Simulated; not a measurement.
# In4K4Ga2, r2SCAN: a self-consistent calculation at fixed positions

Program: an electronic-structure code (development build), plane waves with its own PAW datasets. The cell is a known structure type with other elements put in, then strained and with its atoms displaced. It was generated, and needn't be a real material.

## Input

Lengths are in Å, energies in eV and positions fractional. Keys for the starting density, mixing and convergence are left out.

```yaml
crystal:
  lattice:
    - [-0.221378, 0.158111, 6.842928]
    - [7.452347, -0.358144, -0.240865]
    - [3.499097, 6.750118, -3.379656]
  atoms:
    - { symbol: In, position: [0.923711, 0.319215, 0.806218] }
    - { symbol: In, position: [0.109297, 0.665493, 0.182824] }
    - { symbol: In, position: [0.553548, 0.123195, 0.185535] }
    - { symbol: In, position: [0.350956, 0.887139, 0.756673] }
    - { symbol: K, position: [0.127792, 0.13156, 0.303996] }
    - { symbol: K, position: [0.839901, 0.803908, 0.730783] }
    - { symbol: K, position: [0.328242, 0.476078, 0.713646] }
    - { symbol: K, position: [0.64464, 0.49444, 0.345262] }
    - { symbol: Ga, position: [0.269356, 0.971471, 0.9793] }
    - { symbol: Ga, position: [0.735673, 0.022839, 0.005628] }
kpoints:
  mp_grid: { grid: [3, 3, 3], shift: [0.5, 0.5, 0.0] }
magnetization:
  spin_polarized: false
scf:
  occupations: { method: fermi_dirac }
  lower_state_search: "off"
hamiltonian:
  pseudopotentials: { kind: paw }
  xc: r2scan
basis:
  ecutwfc: 500
```

## Result

- Free energy: -36197.0215 eV per cell, -3619.7021 eV per atom (its zero depends on the PAW datasets)
- Energy extrapolated to zero smearing: -36196.9192 eV per cell
- Valence electrons: 114
- k-points at the start of the run: 14
- Spin: not polarised

Electrons near each atom are the smooth valence density's integral over a sphere (radii in Å: In 1.40, K 1.40, Ga 1.40). The spheres may overlap, only waves up to 11 Å⁻¹ are summed, and the values aren't ionic charges.

| Atom | Electrons |
|---|---|
| In 1 | 11.41 |
| In 2 | 11.39 |
| In 3 | 11.53 |
| In 4 | 11.52 |
| K 5 | 7.88 |
| K 6 | 7.86 |
| K 7 | 7.86 |
| K 8 | 7.83 |
| Ga 9 | 12.14 |
| Ga 10 | 11.90 |

Long-wave Fourier components of the smooth valence density, as its integral over the cell times exp(-iG·r), in electrons:

| h k l | d, Å | Re | Im |
|---|---|---|---|
| 0 0 1 | 6.979 | 28.1 | 3.89 |
| 0 1 0 | 6.820 | 22.4 | -0.48 |
| 0 1 1 | 6.308 | 18.8 | -0.94 |
| 1 0 0 | 6.237 | 0.02 | -7.04 |
| 1 0 -1 | 6.035 | -1.73 | -4.50 |
| 1 -1 -1 | 5.184 | -5.66 | 1.04 |
| 1 1 0 | 4.876 | 1.50 | -1.39 |
| 1 -1 0 | 4.370 | -20.6 | -4.93 |
| 0 1 -1 | 4.119 | 30.2 | -0.25 |
| 1 1 -1 | 4.059 | -17.6 | 7.54 |
| 1 -1 -2 | 3.980 | 4.57 | -8.93 |
| 1 1 1 | 3.938 | 13.6 | 5.23 |
| 1 0 1 | 3.922 | 3.49 | 2.62 |
| 0 1 2 | 3.785 | 26.3 | -3.42 |

This state isn't known to be the ground state.
